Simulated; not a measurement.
# B2Ru2Er, r2SCAN: a self-consistent calculation at fixed positions

Program: an electronic-structure code (development build), plane waves with its own PAW datasets. The cell is a known structure type with other elements put in, then strained and with its atoms displaced. It was generated, and needn't be a real material.

## Input

Lengths are in Å, energies in eV and positions fractional. Keys for the starting density, mixing and convergence are left out.

```yaml
crystal:
  lattice:
    - [-0.005424, 3.874303, -0.052197]
    - [3.619678, -0.005424, -0.091627]
    - [1.918794, 1.998053, -4.344827]
  atoms:
    - { symbol: B, position: [0.390209, 0.379748, 0.249837] }
    - { symbol: B, position: [0.595016, 0.610306, 0.772023] }
    - { symbol: Ru, position: [0.773074, 0.246445, 0.527664] }
    - { symbol: Ru, position: [0.273329, 0.739985, 0.512534] }
    - { symbol: Er, position: [0.028208, 0.007393, 0.963092] }
kpoints:
  mp_grid: { grid: [5, 6, 4], shift: [0.5, 0.0, 0.5] }
magnetization:
  spin_polarized: false
scf:
  occupations: { method: fermi_dirac }
  lower_state_search: standard
hamiltonian:
  pseudopotentials: { kind: paw }
  xc: r2scan
basis:
  ecutwfc: 500
```

## Result

- Free energy: -24192.2624 eV per cell, -4838.4525 eV per atom (its zero depends on the PAW datasets)
- Energy extrapolated to zero smearing: -24192.0806 eV per cell
- Valence electrons: 60
- k-points at the start of the run: 60
- Spin: not polarised

Electrons near each atom are the smooth valence density's integral over a sphere (radii in Å: B 1.15, Ru 1.40, Er 1.40). The spheres may overlap, only waves up to 11 Å⁻¹ are summed, and the values aren't ionic charges.

| Atom | Electrons |
|---|---|
| B 1 | 3.02 |
| B 2 | 3.19 |
| Ru 3 | 15.86 |
| Ru 4 | 15.88 |
| Er 5 | 20.37 |

Long-wave Fourier components of the smooth valence density, as its integral over the cell times exp(-iG·r), in electrons:

| h k l | d, Å | Re | Im |
|---|---|---|---|
| 0 0 1 | 4.268 | -7.19 | 7.17 |
| 1 0 1 | 3.565 | 12.8 | 1.21 |
| 1 0 0 | 3.490 | 12.9 | -2.93 |
| 0 1 1 | 3.393 | 14.5 | 2.87 |
| 0 1 0 | 3.270 | 12.6 | -0.81 |
| 1 -1 0 | 2.648 | -1.39 | 1.54 |
| 1 1 1 | 2.638 | -1.09 | 4.05 |
| 1 0 2 | 2.325 | 13.9 | 2.69 |
| 1 1 2 | 2.303 | 24.7 | -2.17 |
| 0 1 2 | 2.294 | 10.2 | 4.98 |
| 1 -1 -1 | 2.269 | 25.1 | -4.99 |
| 1 0 -1 | 2.262 | 12.2 | -4.51 |
| 1 -1 1 | 2.232 | 24.3 | -3.10 |
| 1 1 0 | 2.189 | 24.4 | -3.84 |

This state isn't known to be the ground state.
